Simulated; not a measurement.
# SbNiNd, revPBE: a self-consistent calculation at fixed positions

Program: an electronic-structure code (development build), plane waves with its own PAW datasets. The cell is a known structure type with other elements put in, at an estimated volume. It was generated, and needn't be a real material.

## Input

Lengths are in Å, energies in eV and positions fractional. Keys for the starting density, mixing and convergence are left out.

```yaml
crystal:
  lattice:
    - [0.0, 3.232233, 3.232233]
    - [3.232233, 0.0, 3.232233]
    - [3.232233, 3.232233, 0.0]
  atoms:
    - { symbol: Sb, position: [0.0, 0.0, 0.0] }
    - { symbol: Ni, position: [0.25, 0.25, 0.25] }
    - { symbol: Nd, position: [0.5, 0.5, 0.5] }
kpoints:
  mp_grid: { grid: [5, 5, 5], shift: [0.0, 0.0, 0.0] }
magnetization:
  spin_polarized: false
scf:
  occupations: { method: fermi_dirac }
  lower_state_search: "off"
hamiltonian:
  pseudopotentials: { kind: paw }
  xc: revpbe
basis:
  ecutwfc: 420
```

## Result

- Free energy: -19673.0407 eV per cell, -6557.6802 eV per atom (its zero depends on the PAW datasets)
- Energy extrapolated to zero smearing: -19672.7612 eV per cell
- Valence electrons: 47
- k-points at the start of the run: 10
- Spin: not polarised

Electrons near each atom are the smooth valence density's integral over a sphere (radii in Å: Sb 1.40, Ni 1.38, Nd 1.40). The spheres may overlap, only waves up to 11 Å⁻¹ are summed, and the values aren't ionic charges.

| Atom | Electrons |
|---|---|
| Sb 1 | 13.22 |
| Ni 2 | 17.63 |
| Nd 3 | 11.66 |

Long-wave Fourier components of the smooth valence density, as the integral over the cell of the density times exp(-iG·r), in electrons:

| h k l | d, Å | Re | Im |
|---|---|---|---|
| 0 0 1 | 3.732 | 2.14 | -14.9 |
| 0 1 0 | 3.732 | 2.14 | -14.9 |
| 1 0 0 | 3.732 | 2.14 | -14.9 |
| 1 1 1 | 3.732 | 2.14 | 14.9 |
| 0 1 1 | 3.232 | 2.46 | 0.00 |
| 1 0 1 | 3.232 | 2.46 | 0.00 |
| 1 1 0 | 3.232 | 2.46 | 0.00 |
| 0 1 -1 | 2.285 | 22.6 | 0.00 |
| 1 0 -1 | 2.285 | 22.6 | 0.00 |
| 1 1 2 | 2.285 | 22.6 | 0.00 |
| 1 -1 0 | 2.285 | 22.6 | 0.00 |
| 1 2 1 | 2.285 | 22.6 | 0.00 |
| 2 1 1 | 2.285 | 22.6 | 0.00 |
| 0 1 2 | 1.949 | 2.70 | 10.2 |

This state isn't known to be the ground state. Spin polarisation was switched off, and a magnetic state may lie much lower.
